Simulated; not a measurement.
# MgBr2O2H4, PBEsol: a self-consistent calculation at fixed positions

Program: an electronic-structure code (development build), plane waves with its own PAW datasets. The cell is a known structure type with other elements put in, at an estimated volume. It was generated, and needn't be a real material.

## Input

Lengths are in Å, energies in eV and positions fractional. Keys for the starting density, mixing and convergence are left out.

```yaml
crystal:
  lattice:
    - [3.789479, 4.373979, 0.0]
    - [3.789479, -4.373979, 0.0]
    - [0.555716, 0.0, -3.683201]
  atoms:
    - { symbol: Mg, position: [0.0, 0.0, 0.0] }
    - { symbol: Br, position: [0.23723, 0.23723, 0.4412] }
    - { symbol: Br, position: [0.76277, 0.76277, 0.5588] }
    - { symbol: O, position: [0.2342, 0.7658, 0.0] }
    - { symbol: O, position: [0.7658, 0.2342, 0.0] }
    - { symbol: H, position: [0.40955, 0.80195, 0.977] }
    - { symbol: H, position: [0.19805, 0.59045, 0.023] }
    - { symbol: H, position: [0.59045, 0.19805, 0.023] }
    - { symbol: H, position: [0.80195, 0.40955, 0.977] }
kpoints:
  mp_grid: { grid: [3, 3, 5], shift: [0.0, 0.0, 0.5] }
magnetization:
  spin_polarized: false
scf:
  occupations: { method: fermi_dirac }
  lower_state_search: "off"
hamiltonian:
  pseudopotentials: { kind: paw }
  xc: pbesol
basis:
  ecutwfc: 420
```

## Result

- Free energy: -8574.9617 eV per cell, -952.7735 eV per atom (its zero depends on the PAW datasets)
- Energy extrapolated to zero smearing: -8574.9617 eV per cell
- Valence electrons: 40
- k-points at the start of the run: 16
- Spin: not polarised

Electrons near each atom are the smooth valence density's integral over a sphere (radii in Å: Mg 1.40, Br 1.40, O 0.95, H 0.66). The spheres may overlap, only waves up to 11 Å⁻¹ are summed, and the values aren't ionic charges.

| Atom | Electrons |
|---|---|
| Mg 1 | 9.33 |
| Br 2 | 6.16 |
| Br 3 | 6.16 |
| O 4 | 5.96 |
| O 5 | 5.96 |
| H 6 | 0.95 |
| H 7 | 0.95 |
| H 8 | 0.95 |
| H 9 | 0.95 |

Long-wave Fourier components of the smooth valence density, as the integral over the cell of the density times exp(-iG·r), in electrons:

| h k l | d, Å | Re | Im |
|---|---|---|---|
| 1 0 0 | 5.691 | 9.92 | 0.00 |
| 0 1 0 | 5.691 | 9.92 | 0.00 |
| 1 -1 0 | 4.374 | 4.95 | 0.00 |
| 1 1 0 | 3.747 | 10.6 | 0.00 |
| 0 0 1 | 3.683 | 12.3 | 0.00 |
| 0 1 1 | 3.265 | 4.71 | 0.00 |
| 1 0 1 | 3.265 | 4.71 | 0.00 |
| 0 1 -1 | 2.944 | 9.06 | 0.00 |
| 1 0 -1 | 2.944 | 9.06 | 0.00 |
| 1 1 1 | 2.848 | 20.8 | 0.00 |
| 2 0 0 | 2.846 | -7.24 | 0.00 |
| 0 2 0 | 2.846 | -7.24 | 0.00 |
| 1 -1 1 | 2.817 | -7.62 | 0.00 |
| 1 -1 -1 | 2.817 | -7.62 | 0.00 |

This state isn't known to be the ground state.
